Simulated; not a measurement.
# Eu2N2Be2C, PBE: a self-consistent calculation at fixed positions

Program: an electronic-structure code (development build), plane waves with its own PAW datasets. The cell is a known structure type with other elements put in, at an estimated volume. It was generated, and needn't be a real material.

## Input

Lengths are in Å, energies in eV and positions fractional. Keys for the starting density, mixing and convergence are left out.

```yaml
crystal:
  lattice:
    - [0.0, 3.82712861, 0.0]
    - [4.35199072, -1.91356381, 0.0]
    - [0.90967437, 0.0, -6.4710581]
  atoms:
    - { symbol: Eu, position: [0.31846, 0.63692, 0.26961], spin: 7.0 }
    - { symbol: Eu, position: [0.68154, 0.36308, 0.73039], spin: -7.0 }
    - { symbol: "N", position: [0.1163, 0.2326, 0.5527], spin: 0.0 }
    - { symbol: "N", position: [0.8837, 0.7674, 0.4473], spin: 0.0 }
    - { symbol: Be, position: [0.3705, 0.741, 0.8504], spin: 0.0 }
    - { symbol: Be, position: [0.6295, 0.259, 0.1496], spin: 0.0 }
    - { symbol: C, position: [0.0, 0.0, 0.5], spin: 0.0 }
kpoints:
  mp_grid: { grid: [5, 4, 3], shift: [0.5, 0.5, 0.5] }
magnetization:
  spin_polarized: true
scf:
  occupations: { method: fermi_dirac }
hamiltonian:
  pseudopotentials: { kind: paw }
  xc: pbe
basis:
  ecutwfc: 420
```

## Result

- Free energy: -18733.0816 eV per cell, -2676.1545 eV per atom (its zero depends on the PAW datasets)
- Energy extrapolated to zero smearing: -18732.9996 eV per cell
- Valence electrons: 52
- k-points at the start of the run: 30
- Spin: collinear
- Total spin moment of the cell: about 0.0 μB

Electrons near each atom are the smooth valence density's integral over a sphere (radii in Å: Eu 1.40, N 1.02, Be 1.31, C 1.06). The spheres may overlap, only waves up to 11 Å⁻¹ are summed, and the values aren't ionic charges. The spin moments are the program's own, from other spheres that don't overlap.

| Atom | Electrons | Spin moment, μB |
|---|---|---|
| Eu 1 | 15.02 | 6.34 |
| Eu 2 | 15.02 | -6.34 |
| N 3 | 5.73 | 0.01 |
| N 4 | 5.73 | -0.01 |
| Be 5 | 1.59 | -0.07 |
| Be 6 | 1.59 | 0.07 |
| C 7 | 6.18 | 0.00 |

Long-wave Fourier components of the smooth valence density, as its integral over the cell times exp(-iG·r), in electrons:

| h k l | d, Å | Re | Im |
|---|---|---|---|
| 0 0 1 | 6.471 | -13.9 | 0.00 |
| 0 1 0 | 4.310 | -12.7 | 0.00 |
| 0 1 1 | 3.842 | 17.0 | 0.00 |
| 1 0 0 | 3.498 | -1.92 | 0.00 |
| 1 -1 0 | 3.498 | -1.92 | 0.00 |
| 0 1 -1 | 3.377 | -18.9 | 0.00 |
| 0 0 2 | 3.236 | -12.2 | 0.00 |
| 1 0 1 | 3.152 | -22.8 | 0.00 |
| 1 -1 -1 | 3.152 | -22.8 | 0.00 |
| 1 0 -1 | 3.007 | 8.87 | 0.00 |
| 1 -1 1 | 3.007 | 8.88 | 0.00 |
| 0 1 2 | 2.780 | 5.81 | 0.00 |
| 1 0 2 | 2.445 | 13.1 | 0.00 |
| 1 -1 -2 | 2.445 | 13.1 | 0.00 |

This state isn't known to be the ground state.
